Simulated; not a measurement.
# CaF6Pd, r2SCAN: a self-consistent calculation at fixed positions

Program: an electronic-structure code (development build), plane waves with its own PAW datasets. The cell is a slab in vacuum. It was generated, and needn't be a real material.

## Input

Lengths are in Å, energies in eV and positions fractional. Keys for the starting density, mixing and convergence are left out.

```yaml
crystal:
  lattice:
    - [5.693194, 0.0, 0.0]
    - [2.426706, -4.711609, 0.0]
    - [0.0, 0.0, 20.92287424]
  atoms:
    - { symbol: Ca, position: [0.311498, 0.207447, 0.55482417] }
    - { symbol: F, position: [0.636796, 0.909877, 0.51189898] }
    - { symbol: F, position: [0.748087, 0.311635, 0.4239052] }
    - { symbol: F, position: [0.563466, 0.394947, 0.59374607] }
    - { symbol: F, position: [0.217501, 0.861078, 0.40625394] }
    - { symbol: F, position: [0.109783, 0.452317, 0.46934196] }
    - { symbol: F, position: [0.040968, 0.002139, 0.53860688] }
    - { symbol: Pd, position: [0.952063, 0.904068, 0.4518259], spin: 1.0 }
kpoints:
  mp_grid: { grid: [4, 4, 1], shift: [0.5, 0.5, 0.0] }
magnetization:
  spin_polarized: true
scf:
  occupations: { method: fermi_dirac }
hamiltonian:
  pseudopotentials: { kind: paw }
  xc: r2scan
efield:
  axis: 3
  dipole_correction: true
basis:
  ecutwfc: 500
```

## Result

- Free energy: -13663.4574 eV per cell, -1707.9322 eV per atom (its zero depends on the PAW datasets)
- Energy extrapolated to zero smearing: -13663.3645 eV per cell
- Valence electrons: 70
- k-points at the start of the run: 8
- Spin: collinear
- Total spin moment of the cell: about 0.9 μB

Electrons near each atom are the smooth valence density's integral over a sphere (radii in Å: Ca 1.40, F 0.96, Pd 1.40). The spheres may overlap, only waves up to 11 Å⁻¹ are summed, and the values aren't ionic charges. The spin moments are the program's own, from other spheres that don't overlap.

| Atom | Electrons | Spin moment, μB |
|---|---|---|
| Ca 1 | 8.62 | 0.00 |
| F 2 | 6.71 | 0.00 |
| F 3 | 6.57 | 0.16 |
| F 4 | 6.58 | -0.29 |
| F 5 | 6.76 | 0.09 |
| F 6 | 6.66 | 0.04 |
| F 7 | 6.67 | 0.14 |
| Pd 8 | 17.55 | 0.54 |

Long-wave Fourier components of the smooth valence density, as its integral over the cell times exp(-iG·r), in electrons:

| h k l | d, Å | Re | Im |
|---|---|---|---|
| 0 0 1 | 20.923 | -64.6 | -4.38 |
| 0 0 2 | 10.461 | 49.8 | 7.83 |
| 0 0 3 | 6.974 | -30.0 | -9.69 |
| 0 0 4 | 5.231 | 10.1 | 9.68 |
| 1 0 0 | 5.061 | 13.4 | -0.65 |
| 1 0 1 | 4.919 | -12.5 | -8.51 |
| 1 0 -1 | 4.919 | -14.2 | 9.36 |
| 0 1 0 | 4.712 | 16.0 | -2.56 |
| 1 1 0 | 4.679 | 13.6 | 11.0 |
| 0 1 1 | 4.596 | -9.28 | -1.78 |
| 0 1 -1 | 4.596 | -21.8 | 5.66 |
| 1 1 1 | 4.566 | -10.8 | -16.0 |
| 1 1 -1 | 4.566 | -10.9 | -5.71 |
| 1 0 2 | 4.556 | 10.9 | 15.8 |

This state isn't known to be the ground state.
